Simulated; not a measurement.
# Nb6In2, PBE: a self-consistent calculation at fixed positions

Program: an electronic-structure code (development build), plane waves with its own PAW datasets. The cell is strained, with displaced atoms. It was generated, and needn't be a real material.

## Input

Lengths are in Å, energies in eV and positions fractional. Keys for the starting density, mixing and convergence are left out.

```yaml
crystal:
  lattice:
    - [5.139796, -0.016202, 0.001029]
    - [-0.016202, 5.293129, 0.037073]
    - [0.001029, 0.037073, 5.235196]
  atoms:
    - { symbol: Nb, position: [0.265284, 0.988288, 0.510115] }
    - { symbol: Nb, position: [0.490073, 0.736102, 0.012869] }
    - { symbol: Nb, position: [0.751687, 0.98396, 0.497464] }
    - { symbol: Nb, position: [0.497952, 0.247077, 0.003352] }
    - { symbol: Nb, position: [0.990462, 0.492386, 0.752461] }
    - { symbol: Nb, position: [0.994063, 0.509391, 0.237004] }
    - { symbol: In, position: [0.992403, 0.010497, 0.008173] }
    - { symbol: In, position: [0.501859, 0.501601, 0.504409] }
kpoints:
  mp_grid: { grid: [4, 4, 4], shift: [0.0, 0.5, 0.5] }
magnetization:
  spin_polarized: false
scf:
  occupations: { method: fermi_dirac }
  lower_state_search: "off"
hamiltonian:
  pseudopotentials: { kind: paw }
  xc: pbe
basis:
  ecutwfc: 420
```

## Result

- Free energy: -38508.9313 eV per cell, -4813.6164 eV per atom (its zero depends on the PAW datasets)
- Energy extrapolated to zero smearing: -38508.7619 eV per cell
- Valence electrons: 104
- k-points at the start of the run: 32
- Spin: not polarised

Electrons near each atom are the smooth valence density's integral over a sphere (radii in Å: Nb 1.40, In 1.40). The spheres may overlap, only waves up to 11 Å⁻¹ are summed, and the values aren't ionic charges.

| Atom | Electrons |
|---|---|
| Nb 1 | 11.53 |
| Nb 2 | 11.51 |
| Nb 3 | 11.55 |
| Nb 4 | 11.50 |
| Nb 5 | 11.51 |
| Nb 6 | 11.53 |
| In 7 | 11.94 |
| In 8 | 11.95 |

Long-wave Fourier components of the smooth valence density, as its integral over the cell times exp(-iG·r), in electrons:

| h k l | d, Å | Re | Im |
|---|---|---|---|
| 0 1 0 | 5.293 | -0.82 | 1.30 |
| 0 0 1 | 5.235 | 1.01 | -0.79 |
| 1 0 0 | 5.140 | -0.90 | 0.91 |
| 0 1 1 | 3.748 | 1.11 | -2.47 |
| 1 -1 0 | 3.699 | 0.78 | 0.16 |
| 0 1 -1 | 3.696 | -1.56 | -1.88 |
| 1 1 0 | 3.676 | 1.23 | -1.02 |
| 1 0 1 | 3.668 | 3.15 | -0.22 |
| 1 0 -1 | 3.667 | 2.25 | -0.43 |
| 1 -1 -1 | 3.034 | -0.61 | 1.07 |
| 1 1 1 | 3.023 | 1.96 | -0.11 |
| 1 -1 1 | 3.007 | 0.23 | 0.40 |
| 1 1 -1 | 2.994 | -0.10 | 0.37 |
| 0 2 0 | 2.646 | 24.9 | -0.34 |

This state isn't known to be the ground state.
